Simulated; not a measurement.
# Rh5Zr2, a composed functional: a self-consistent calculation at fixed positions

Program: an electronic-structure code (development build), plane waves with its own PAW datasets. The cell is a crystal's, with a point defect. It was generated, and needn't be a real material.

## Input

Lengths are in Å, energies in eV and positions fractional. Keys for the starting density, mixing and convergence are left out.

```yaml
crystal:
  lattice:
    - [7.933469, -0.167974, 0.169247]
    - [-0.083987, 3.864238, 0.094254]
    - [0.084624, 0.094254, 3.912165]
  atoms:
    - { symbol: Rh, position: [0.494465, 0.493486, 0.550173] }
    - { symbol: Rh, position: [0.273975, 0.984273, 0.49555] }
    - { symbol: Rh, position: [0.755781, 0.998404, 0.491792] }
    - { symbol: Rh, position: [0.25982, 0.467258, 9.2e-05] }
    - { symbol: Rh, position: [0.756572, 0.504757, 0.004753] }
    - { symbol: Zr, position: [0.999944, 0.009832, 0.002914] }
    - { symbol: Zr, position: [0.502866, 0.994957, 0.98972] }
kpoints:
  mp_grid: { grid: [2, 3, 3], shift: [0, 0, 0] }
magnetization:
  spin_polarized: false
scf:
  occupations: { method: fermi_dirac, width: 0.0239 }
hamiltonian:
  pseudopotentials: { kind: paw }
  xc:
    exchange: pbe
    correlation: pbe
    exx: { coeff: 0.159, omega: 0.106 }
basis:
  ecutwfc: 420
```

## Result

The hybrid ran on the mesh above. Its free energy and density were then corrected to a 3×5×5 mesh, by adding the change that a PBE run showed between the two meshes.

- Free energy: -40393.6887 eV per cell, -5770.5270 eV per atom (its zero depends on the PAW datasets)
- Valence electrons: 109
- k-points at the start of the run: 10
- Spin: not polarised

Electrons near each atom are the smooth valence density's integral over a sphere (radii in Å: Rh 1.40, Zr 1.40). The spheres may overlap, only waves up to 11 Å⁻¹ are summed, and the values aren't ionic charges.

| Atom | Electrons |
|---|---|
| Rh 1 | 16.59 |
| Rh 2 | 16.48 |
| Rh 3 | 16.39 |
| Rh 4 | 16.48 |
| Rh 5 | 16.40 |
| Zr 6 | 9.95 |
| Zr 7 | 10.35 |

Long-wave Fourier components of the smooth valence density, as its integral over the cell times exp(-iG·r), in electrons:

| h k l | d, Å | Re | Im |
|---|---|---|---|
| 1 0 0 | 7.922 | -17.9 | -0.17 |
| 2 0 0 | 3.961 | -22.8 | 8.11 |
| 0 0 1 | 3.906 | 2.96 | 2.95 |
| 0 1 0 | 3.858 | 2.44 | -1.60 |
| 1 0 1 | 3.567 | 13.3 | -3.95 |
| 1 -1 0 | 3.531 | 12.6 | 0.63 |
| 1 0 -1 | 3.443 | 11.5 | 4.68 |
| 1 1 0 | 3.409 | 8.74 | 0.31 |
| 2 0 1 | 2.845 | 0.77 | 2.06 |
| 2 -1 0 | 2.827 | 0.92 | 0.71 |
| 0 1 1 | 2.816 | -19.6 | -6.07 |
| 2 0 -1 | 2.721 | 0.64 | -6.80 |
| 2 1 0 | 2.704 | 0.59 | 0.93 |
| 0 1 -1 | 2.679 | -19.0 | 0.72 |

This state isn't known to be the ground state.
